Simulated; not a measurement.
# F6AgGe, PBE: a self-consistent calculation at fixed positions

Program: an electronic-structure code (development build), plane waves with its own PAW datasets. The cell is a known structure type with other elements put in, at an estimated volume, with no exact symmetry. It was generated, and needn't be a real material.

## Input

Lengths are in Å, energies in eV and positions fractional. Keys for the starting density, mixing and convergence are left out.

```yaml
crystal:
  lattice:
    - [4.91711616, 0.06989285, -0.10802039]
    - [-2.32779343, 4.29754761, 0.11654158]
    - [-0.07391971, -2.51385707, 4.79694643]
  atoms:
    - { symbol: F, position: [0.273454, 0.87862, 0.770294] }
    - { symbol: F, position: [0.741054, 0.09922, 0.221721] }
    - { symbol: F, position: [0.555828, 0.420571, 0.734414] }
    - { symbol: F, position: [0.400519, 0.533167, 0.225214] }
    - { symbol: F, position: [0.845384, 0.117477, 0.716126] }
    - { symbol: F, position: [0.154889, 0.895283, 0.285399] }
    - { symbol: Ag, position: [0.998093, 0.993129, 0.013479] }
    - { symbol: Ge, position: [0.448793, 0.018723, 0.520073] }
kpoints:
  mp_grid: { grid: [4, 5, 4], shift: [0.5, 0.0, 0.0] }
magnetization:
  spin_polarized: false
scf:
  occupations: { method: fermi_dirac, width: 0.0428 }
  lower_state_search: "off"
hamiltonian:
  pseudopotentials: { kind: paw }
  xc: pbe
basis:
  ecutwfc: 420
```

## Result

- Free energy: -16730.9798 eV per cell, -2091.3725 eV per atom (its zero depends on the PAW datasets)
- Energy extrapolated to zero smearing: -16730.9658 eV per cell
- Valence electrons: 75
- k-points at the start of the run: 40
- Spin: not polarised

Electrons near each atom are the smooth valence density's integral over a sphere (radii in Å: F 0.96, Ag 1.40, Ge 1.40). The spheres may overlap, only waves up to 11 Å⁻¹ are summed, and the values aren't ionic charges.

| Atom | Electrons |
|---|---|
| F 1 | 6.75 |
| F 2 | 6.73 |
| F 3 | 6.82 |
| F 4 | 6.65 |
| F 5 | 6.69 |
| F 6 | 6.94 |
| Ag 7 | 18.47 |
| Ge 8 | 15.35 |

Long-wave Fourier components of the smooth valence density, as its integral over the cell times exp(-iG·r), in electrons:

| h k l | d, Å | Re | Im |
|---|---|---|---|
| 0 0 1 | 4.832 | 3.96 | 0.17 |
| 1 0 0 | 4.203 | -0.56 | -4.64 |
| 1 -1 0 | 4.093 | 3.36 | -3.98 |
| 0 1 -1 | 4.032 | -1.26 | 2.35 |
| 0 1 0 | 3.866 | 32.0 | -2.03 |
| 1 0 -1 | 3.689 | 24.9 | 6.69 |
| 1 -1 1 | 3.529 | 28.0 | 1.54 |
| 1 -1 -1 | 2.831 | 14.1 | 8.24 |
| 1 0 1 | 2.823 | 16.2 | -0.59 |
| 0 1 -2 | 2.656 | 19.4 | 2.62 |
| 1 1 -1 | 2.532 | 11.4 | 4.18 |
| 0 1 1 | 2.516 | 5.11 | 1.80 |
| 2 -1 0 | 2.456 | 0.18 | 5.98 |
| 1 -2 1 | 2.433 | 3.45 | 1.81 |

This state isn't known to be the ground state.
